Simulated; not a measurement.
# Li2Se2H2, PBE: a self-consistent calculation at fixed positions

Program: an electronic-structure code (development build), plane waves with its own PAW datasets. The cell is a known structure type with other elements put in, then strained and with its atoms displaced. It was generated, and needn't be a real material.

## Input

Lengths are in Å, energies in eV and positions fractional. Keys for the starting density, mixing and convergence are left out.

```yaml
crystal:
  lattice:
    - [-6.53217, 0.008995, -0.015253]
    - [0.010935, -3.040139, 2.893424]
    - [0.002727, 3.052692, 2.906213]
  atoms:
    - { symbol: Li, position: [0.520926, 0.48371, 0.441841] }
    - { symbol: Li, position: [0.991427, 0.463266, 0.527901] }
    - { symbol: Se, position: [0.248584, 0.460982, 0.949401] }
    - { symbol: Se, position: [0.757286, 0.994472, 0.485717] }
    - { symbol: H, position: [0.752374, 0.946387, 0.130959] }
    - { symbol: H, position: [0.24608, 0.094947, 0.959227] }
kpoints:
  mp_grid: { grid: [3, 4, 4], shift: [0.0, 0.5, 0.0] }
magnetization:
  spin_polarized: false
scf:
  occupations: { method: fermi_dirac }
  lower_state_search: "off"
hamiltonian:
  pseudopotentials: { kind: paw }
  xc: pbe
basis:
  ecutwfc: 420
```

## Result

- Free energy: -11382.9854 eV per cell, -1897.1642 eV per atom (its zero depends on the PAW datasets)
- Energy extrapolated to zero smearing: -11382.9854 eV per cell
- Valence electrons: 40
- k-points at the start of the run: 24
- Spin: not polarised

Electrons near each atom are the smooth valence density's integral over a sphere (radii in Å: Li 1.40, Se 1.40, H 0.66). The spheres may overlap, only waves up to 11 Å⁻¹ are summed, and the values aren't ionic charges.

| Atom | Electrons |
|---|---|
| Li 1 | 2.60 |
| Li 2 | 2.71 |
| Se 3 | 15.14 |
| Se 4 | 15.21 |
| H 5 | 0.67 |
| H 6 | 0.64 |

Long-wave Fourier components of the smooth valence density, as its integral over the cell times exp(-iG·r), in electrons:

| h k l | d, Å | Re | Im |
|---|---|---|---|
| 1 0 0 | 6.532 | 0.86 | 0.41 |
| 0 0 1 | 4.210 | -3.64 | 2.12 |
| 0 1 0 | 4.192 | -2.63 | -3.65 |
| 1 0 -1 | 3.541 | -6.15 | -25.0 |
| 1 -1 0 | 3.536 | 4.43 | 23.7 |
| 1 0 1 | 3.536 | 5.08 | -23.0 |
| 1 1 0 | 3.519 | -3.46 | 23.1 |
| 2 0 0 | 3.266 | -20.3 | 0.53 |
| 0 1 -1 | 3.046 | -18.0 | 1.81 |
| 0 1 1 | 2.900 | -15.2 | -6.69 |
| 1 -1 1 | 2.764 | 0.20 | -0.99 |
| 1 1 -1 | 2.758 | -1.44 | 1.40 |
| 1 -1 -1 | 2.655 | 3.82 | -0.45 |
| 1 1 1 | 2.646 | -4.43 | -2.04 |

This state isn't known to be the ground state.
